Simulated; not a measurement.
# Si2Zr2S8, r2SCAN: a self-consistent calculation at fixed positions

Program: an electronic-structure code (development build), plane waves with its own PAW datasets. The cell is a known structure type with other elements put in, at an estimated volume. It was generated, and needn't be a real material.

## Input

Lengths are in Å, energies in eV and positions fractional. Keys for the starting density, mixing and convergence are left out.

```yaml
crystal:
  lattice:
    - [-4.010023, 4.010023, 3.628604]
    - [4.010023, -4.010023, 3.628604]
    - [4.010023, 4.010023, -3.628604]
  atoms:
    - { symbol: Si, position: [0.375, 0.625, 0.75] }
    - { symbol: Si, position: [0.625, 0.375, 0.25] }
    - { symbol: Zr, position: [0.875, 0.125, 0.75] }
    - { symbol: Zr, position: [0.125, 0.875, 0.25] }
    - { symbol: S, position: [0.2611, 0.1953, 0.0658] }
    - { symbol: S, position: [0.1953, 0.6295, 0.9342] }
    - { symbol: S, position: [0.6295, 0.1953, 0.4342] }
    - { symbol: S, position: [0.1953, 0.2611, 0.5658] }
    - { symbol: S, position: [0.7389, 0.8047, 0.9342] }
    - { symbol: S, position: [0.8047, 0.7389, 0.4342] }
    - { symbol: S, position: [0.3705, 0.8047, 0.5658] }
    - { symbol: S, position: [0.8047, 0.3705, 0.0658] }
kpoints:
  mp_grid: { grid: [4, 4, 3], shift: [0.0, 0.0, 0.5] }
magnetization:
  spin_polarized: false
scf:
  occupations: { method: fermi_dirac }
  lower_state_search: "off"
hamiltonian:
  pseudopotentials: { kind: paw }
  xc: r2scan
basis:
  ecutwfc: 500
```

## Result

- Free energy: -16926.7217 eV per cell, -1410.5601 eV per atom (its zero depends on the PAW datasets)
- Energy extrapolated to zero smearing: -16926.7217 eV per cell
- Valence electrons: 80
- k-points at the start of the run: 17
- Spin: not polarised

Electrons near each atom are the smooth valence density's integral over a sphere (radii in Å: Si 1.40, Zr 1.40, S 1.32). The spheres may overlap, only waves up to 11 Å⁻¹ are summed, and the values aren't ionic charges.

| Atom | Electrons |
|---|---|
| Si 1 | 5.06 |
| Si 2 | 5.06 |
| Zr 3 | 9.86 |
| Zr 4 | 9.86 |
| S 5 | 5.66 |
| S 6 | 5.66 |
| S 7 | 5.66 |
| S 8 | 5.66 |
| S 9 | 5.66 |
| S 10 | 5.66 |
| S 11 | 5.66 |
| S 12 | 5.66 |

Long-wave Fourier components of the smooth valence density, as its integral over the cell times exp(-iG·r), in electrons:

| h k l | d, Å | Re | Im |
|---|---|---|---|
| 0 1 0 | 5.381 | 8.44 | 0.00 |
| 0 1 -1 | 5.381 | -8.44 | 0.00 |
| 1 0 0 | 5.381 | 8.44 | 0.00 |
| 1 0 -1 | 5.381 | 8.44 | 0.00 |
| 1 -1 -1 | 4.010 | 23.6 | 0.00 |
| 1 -1 1 | 4.010 | -23.6 | 0.00 |
| 0 1 1 | 3.215 | -0.04 | 0.00 |
| 0 1 -2 | 3.215 | 0.04 | 0.00 |
| 1 0 1 | 3.215 | 0.04 | 0.00 |
| 1 0 -2 | 3.215 | 0.04 | 0.00 |
| 1 -2 0 | 3.215 | 0.04 | 0.00 |
| 1 -2 1 | 3.215 | 0.04 | 0.00 |
| 2 -1 0 | 3.215 | 0.04 | 0.00 |
| 2 -1 -1 | 3.215 | -0.04 | 0.00 |

This state isn't known to be the ground state.
